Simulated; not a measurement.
# Tm2S4Na2, r2SCAN +U: a self-consistent calculation at fixed positions

Program: an electronic-structure code (development build), plane waves with its own PAW datasets. The cell is a known structure type with other elements put in, at an estimated volume. It was generated, and needn't be a real material.

## Input

Lengths are in Å, energies in eV and positions fractional. Keys for the starting density, mixing and convergence are left out.

```yaml
crystal:
  lattice:
    - [0.0, 6.756292, 0.0]
    - [3.900748, 0.0, 0.0]
    - [0.0, -2.252094, 6.591323]
  atoms:
    - { symbol: Tm, position: [0.0, 0.0, 0.0], spin: 2.0 }
    - { symbol: Tm, position: [0.5, 0.5, 0.0], spin: -2.0 }
    - { symbol: S, position: [0.25716, 0.0, 0.77148] }
    - { symbol: S, position: [0.75716, 0.5, 0.77148] }
    - { symbol: S, position: [0.24284, 0.5, 0.22852] }
    - { symbol: S, position: [0.74284, 0.0, 0.22852] }
    - { symbol: Na, position: [0.0, 0.5, 0.5] }
    - { symbol: Na, position: [0.5, 0.0, 0.5] }
kpoints:
  mp_grid: { grid: [3, 5, 3], shift: [0.5, 0.0, 0.0] }
magnetization:
  spin_polarized: true
scf:
  occupations: { method: fermi_dirac }
hamiltonian:
  pseudopotentials: { kind: paw }
  xc: r2scan
  hubbard:
    projectors: all-electron-ortho-atomic
    sites:
      - { species: Tm, l: f, u_eff: 3.42 }
      - { species: S, l: p, u_eff: 0.0 }
    v: [{ species: [Tm, S], l: [f, p], v: 0.91, r_cut: 3.251 }]
basis:
  ecutwfc: 500
```

## Result

- Free energy: -32462.3256 eV per cell, -4057.7907 eV per atom (its zero depends on the PAW datasets)
- Energy extrapolated to zero smearing: -32462.3255 eV per cell
- Valence electrons: 88
- k-points at the start of the run: 15
- Spin: collinear
- Total spin moment of the cell: about 0.0 μB

Electrons near each atom are the smooth valence density's integral over a sphere (radii in Å: Tm 1.40, S 1.32, Na 1.40). The spheres may overlap, only waves up to 11 Å⁻¹ are summed, and the values aren't ionic charges. The spin moments are the program's own, from other spheres that don't overlap.

| Atom | Electrons | Spin moment, μB |
|---|---|---|
| Tm 1 | 20.69 | 1.94 |
| Tm 2 | 20.69 | -1.94 |
| S 3 | 5.45 | -0.01 |
| S 4 | 5.45 | 0.01 |
| S 5 | 5.45 | 0.01 |
| S 6 | 5.45 | -0.01 |
| Na 7 | 8.24 | 0.00 |
| Na 8 | 8.24 | 0.00 |

Long-wave Fourier components of the smooth valence density, as its integral over the cell times exp(-iG·r), in electrons:

| h k l | d, Å | Re | Im |
|---|---|---|---|
| 0 0 1 | 6.591 | 27.7 | 0.00 |
| 1 1 0 | 3.330 | 18.5 | 0.00 |
| 1 -1 0 | 3.330 | 18.5 | 0.00 |
| 2 0 -1 | 3.330 | 18.4 | 0.00 |
| 0 0 2 | 3.296 | 34.6 | 0.00 |
| 2 0 0 | 3.197 | 33.9 | 0.00 |
| 1 1 -1 | 3.197 | 33.9 | 0.00 |
| 1 -1 -1 | 3.197 | 33.9 | 0.00 |
| 1 1 1 | 2.789 | 52.0 | 0.00 |
| 1 -1 1 | 2.789 | 52.0 | 0.00 |
| 2 0 -2 | 2.789 | 52.0 | 0.00 |
| 2 0 1 | 2.569 | 14.0 | 0.00 |
| 1 1 -2 | 2.569 | 14.0 | 0.00 |
| 1 -1 -2 | 2.569 | 14.0 | 0.00 |

This state isn't known to be the ground state. An open f shell has many self-consistent states, and a run often ends in a higher one.
